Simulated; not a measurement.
# Ba2Ge2Hg2Se8, r2SCAN: a self-consistent calculation at fixed positions

Program: an electronic-structure code (development build), plane waves with its own PAW datasets. The cell is a known structure type with other elements put in, then strained and with its atoms displaced. It was generated, and needn't be a real material.

## Input

Lengths are in Å, energies in eV and positions fractional. Keys for the starting density, mixing and convergence are left out.

```yaml
crystal:
  lattice:
    - [-10.572181, -0.099851, -0.203901]
    - [0.01294, -5.246147, 3.242507]
    - [0.111944, 5.408053, 3.504613]
  atoms:
    - { symbol: Ba, position: [0.994536, 0.223333, 0.216105] }
    - { symbol: Ba, position: [0.476722, 0.276421, 0.309462] }
    - { symbol: Ge, position: [0.764201, 0.507377, 0.91833] }
    - { symbol: Ge, position: [0.258603, 0.99028, 0.570635] }
    - { symbol: Hg, position: [0.742835, 0.85905, 0.502582] }
    - { symbol: Hg, position: [0.242401, 0.504624, 0.83061] }
    - { symbol: Se, position: [0.929018, 0.727897, 0.174183] }
    - { symbol: Se, position: [0.068967, 0.165411, 0.719968] }
    - { symbol: Se, position: [0.572561, 0.747218, 0.213238] }
    - { symbol: Se, position: [0.463227, 0.170467, 0.693236] }
    - { symbol: Se, position: [0.75248, 0.196773, 0.954807] }
    - { symbol: Se, position: [0.255671, 0.96915, 0.181668] }
    - { symbol: Se, position: [0.75351, 0.423977, 0.533885] }
    - { symbol: Se, position: [0.270652, 0.546337, 0.437284] }
kpoints:
  mp_grid: { grid: [2, 3, 3], shift: [0.0, 0.5, 0.0] }
magnetization:
  spin_polarized: false
scf:
  occupations: { method: fermi_dirac }
  lower_state_search: "off"
hamiltonian:
  pseudopotentials: { kind: paw }
  xc: r2scan
basis:
  ecutwfc: 500
```

## Result

- Free energy: -92023.8450 eV per cell, -6573.1318 eV per atom (its zero depends on the PAW datasets)
- Energy extrapolated to zero smearing: -92023.8439 eV per cell
- Valence electrons: 216
- k-points at the start of the run: 10
- Spin: not polarised

Electrons near each atom are the smooth valence density's integral over a sphere (radii in Å: Ba 1.40, Ge 1.40, Hg 1.40, Se 1.40). The spheres may overlap, only waves up to 11 Å⁻¹ are summed, and the values aren't ionic charges.

| Atom | Electrons |
|---|---|
| Ba 1 | 7.43 |
| Ba 2 | 7.53 |
| Ge 3 | 13.47 |
| Ge 4 | 13.06 |
| Hg 5 | 18.61 |
| Hg 6 | 18.54 |
| Se 7 | 15.14 |
| Se 8 | 15.09 |
| Se 9 | 15.07 |
| Se 10 | 15.08 |
| Se 11 | 15.45 |
| Se 12 | 15.14 |
| Se 13 | 15.13 |
| Se 14 | 15.16 |

Long-wave Fourier components of the smooth valence density, as its integral over the cell times exp(-iG·r), in electrons:

| h k l | d, Å | Re | Im |
|---|---|---|---|
| 1 0 0 | 10.565 | -2.38 | 2.57 |
| 0 0 1 | 5.821 | -15.7 | 2.29 |
| 0 1 0 | 5.573 | -2.15 | -8.07 |
| 0 1 -1 | 5.322 | -54.0 | 4.08 |
| 2 0 0 | 5.283 | -60.6 | 3.76 |
| 1 0 -1 | 5.190 | 4.88 | 7.16 |
| 1 0 1 | 5.011 | 21.0 | 12.2 |
| 1 -1 0 | 4.974 | 5.25 | -9.23 |
| 1 1 0 | 4.886 | -8.09 | -10.3 |
| 1 1 -1 | 4.787 | 20.2 | -7.93 |
| 1 -1 1 | 4.720 | -19.0 | -8.75 |
| 2 0 -1 | 3.995 | 7.15 | 19.1 |
| 2 -1 0 | 3.876 | 20.8 | 6.01 |
| 2 0 1 | 3.833 | 19.9 | -18.3 |

This state isn't known to be the ground state.
